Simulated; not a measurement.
# O8Mo2Cu2, PBE +U: a self-consistent calculation at fixed positions

Program: an electronic-structure code (development build), plane waves with its own PAW datasets. The cell matches entry 1535336 of the Crystallography Open Database, at 0.971 times its volume per atom.

## Input

Lengths are in Å, energies in eV and positions fractional. Keys for the starting density, mixing and convergence are left out.

```yaml
crystal:
  lattice:
    - [4.69014647, 0.0, 0.0]
    - [-0.21489161, 4.81942602, 0.0]
    - [-0.90988802, 0.06421399, 5.73409667]
  atoms:
    - { symbol: O, position: [0.7872, 0.5738, 0.3783], spin: 0.0 }
    - { symbol: O, position: [0.2128, 0.4262, 0.6217], spin: 0.0 }
    - { symbol: Mo, position: [0.03598, 0.25649, 0.32487], spin: 2.0 }
    - { symbol: Mo, position: [0.96402, 0.74351, 0.67513], spin: 2.0 }
    - { symbol: O, position: [0.2202, 0.953, 0.4055], spin: 0.0 }
    - { symbol: O, position: [0.7798, 0.047, 0.5945], spin: 0.0 }
    - { symbol: Cu, position: [0.48962, 0.24404, 0.84441], spin: 1.0 }
    - { symbol: Cu, position: [0.51038, 0.75596, 0.15559], spin: 1.0 }
    - { symbol: O, position: [0.2496, 0.4282, 0.1465], spin: 0.0 }
    - { symbol: O, position: [0.7504, 0.5718, 0.8535], spin: 0.0 }
    - { symbol: O, position: [0.7348, 0.1009, 0.1212], spin: 0.0 }
    - { symbol: O, position: [0.2652, 0.8991, 0.8788], spin: 0.0 }
kpoints:
  mp_grid: { grid: [4, 4, 3], shift: [0.5, 0.0, 0.0] }
magnetization:
  spin_polarized: true
scf:
  occupations: { method: fermi_dirac }
hamiltonian:
  pseudopotentials: { kind: paw }
  xc: pbe
  hubbard:
    projectors: all-electron-ortho-atomic
    sites: [{ species: Cu, l: d, u_eff: 2.67 }]
basis:
  ecutwfc: 420
```

## Result

- Free energy: -27698.2624 eV per cell, -2308.1885 eV per atom (its zero depends on the PAW datasets)
- Energy extrapolated to zero smearing: -27698.2613 eV per cell
- Valence electrons: 114
- k-points at the start of the run: 24 (the crystal's symmetry wasn't imposed)
- Spin: collinear
- Total spin moment of the cell: about 0.0 μB

Electrons near each atom are the smooth valence density's integral over a sphere (radii in Å: O 0.95, Mo 1.40, Cu 1.40). The spheres may overlap, only waves up to 11 Å⁻¹ are summed, and the values aren't ionic charges. The spin moments are the program's own, from other spheres that don't overlap.

| Atom | Electrons | Spin moment, μB |
|---|---|---|
| O 1 | 5.78 | -0.05 |
| O 2 | 5.78 | 0.05 |
| Mo 3 | 14.24 | -0.01 |
| Mo 4 | 14.24 | 0.01 |
| O 5 | 5.76 | 0.00 |
| O 6 | 5.76 | 0.00 |
| Cu 7 | 18.99 | 0.61 |
| Cu 8 | 18.99 | -0.61 |
| O 9 | 5.79 | -0.04 |
| O 10 | 5.79 | 0.04 |
| O 11 | 5.76 | -0.01 |
| O 12 | 5.76 | 0.01 |

Long-wave Fourier components of the smooth valence density, as the integral over the cell of the density times exp(-iG·r), in electrons:

| h k l | d, Å | Re | Im |
|---|---|---|---|
| 0 0 1 | 5.734 | 6.56 | 0.00 |
| 0 1 0 | 4.819 | 0.07 | 0.00 |
| 1 0 0 | 4.628 | -9.56 | 0.00 |
| 1 0 -1 | 3.912 | -28.0 | 0.00 |
| 0 1 1 | 3.710 | 7.02 | 0.00 |
| 0 1 -1 | 3.669 | -7.17 | 0.00 |
| 1 -1 0 | 3.411 | 2.94 | 0.00 |
| 1 0 1 | 3.355 | -29.3 | 0.00 |
| 1 1 0 | 3.270 | -8.35 | 0.00 |
| 1 -1 -1 | 3.104 | -41.3 | 0.00 |
| 1 1 -1 | 2.975 | 35.7 | 0.00 |
| 0 0 2 | 2.867 | -17.4 | 0.00 |
| 1 -1 1 | 2.785 | 31.9 | 0.00 |
| 1 1 1 | 2.723 | -30.4 | 0.00 |

This state isn't known to be the ground state.
